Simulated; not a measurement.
# F3Sn2Rb2, r2SCAN: a self-consistent calculation at fixed positions

Program: an electronic-structure code (development build), plane waves with its own PAW datasets. The cell is a known structure type with other elements put in, at an estimated volume. It was generated, and needn't be a real material.

## Input

Lengths are in Å, energies in eV and positions fractional. Keys for the starting density, mixing and convergence are left out.

```yaml
crystal:
  lattice:
    - [3.129527, 5.420499, 0.0]
    - [-3.129527, 5.420499, 0.0]
    - [0.0, -3.613662, 5.176801]
  atoms:
    - { symbol: F, position: [0.0, 0.0, 0.5] }
    - { symbol: F, position: [0.5, 0.0, 0.5] }
    - { symbol: F, position: [0.0, 0.5, 0.5] }
    - { symbol: Sn, position: [0.2351, 0.2351, 0.7053] }
    - { symbol: Sn, position: [0.7649, 0.7649, 0.2947] }
    - { symbol: Rb, position: [0.0, 0.0, 0.0] }
    - { symbol: Rb, position: [0.5, 0.5, 0.5] }
kpoints:
  mp_grid: { grid: [4, 4, 4], shift: [0.0, 0.0, 0.0] }
magnetization:
  spin_polarized: false
scf:
  occupations: { method: fermi_dirac }
  lower_state_search: "off"
hamiltonian:
  pseudopotentials: { kind: paw }
  xc: r2scan
basis:
  ecutwfc: 500
```

## Result

- Free energy: -21062.8683 eV per cell, -3008.9812 eV per atom (its zero depends on the PAW datasets)
- Energy extrapolated to zero smearing: -21062.8020 eV per cell
- Valence electrons: 67
- k-points at the start of the run: 13
- Spin: not polarised

Electrons near each atom are the smooth valence density's integral over a sphere (radii in Å: F 0.96, Sn 1.40, Rb 1.40). The spheres may overlap, only waves up to 11 Å⁻¹ are summed, and the values aren't ionic charges.

| Atom | Electrons |
|---|---|
| F 1 | 6.77 |
| F 2 | 6.77 |
| F 3 | 6.77 |
| Sn 4 | 12.30 |
| Sn 5 | 12.30 |
| Rb 6 | 7.48 |
| Rb 7 | 7.48 |

Long-wave Fourier components of the smooth valence density, as its integral over the cell times exp(-iG·r), in electrons:

| h k l | d, Å | Re | Im |
|---|---|---|---|
| 0 0 1 | 5.177 | -25.1 | 0.00 |
| 1 0 0 | 5.118 | 8.38 | 0.00 |
| 1 1 -1 | 5.118 | 8.38 | 0.00 |
| 0 1 0 | 5.118 | 8.38 | 0.00 |
| 1 0 -1 | 4.445 | -15.0 | 0.00 |
| 1 1 0 | 4.445 | -15.0 | 0.00 |
| 0 1 -1 | 4.445 | -15.0 | 0.00 |
| 1 1 -2 | 3.156 | 19.0 | 0.00 |
| 1 0 1 | 3.156 | 19.0 | 0.00 |
| 0 1 1 | 3.156 | 19.0 | 0.00 |
| 2 1 -1 | 3.130 | 19.9 | 0.00 |
| 1 2 -1 | 3.130 | 19.9 | 0.00 |
| 1 -1 0 | 3.130 | 19.9 | 0.00 |
| 1 0 -2 | 2.695 | 11.5 | 0.00 |

This state isn't known to be the ground state.
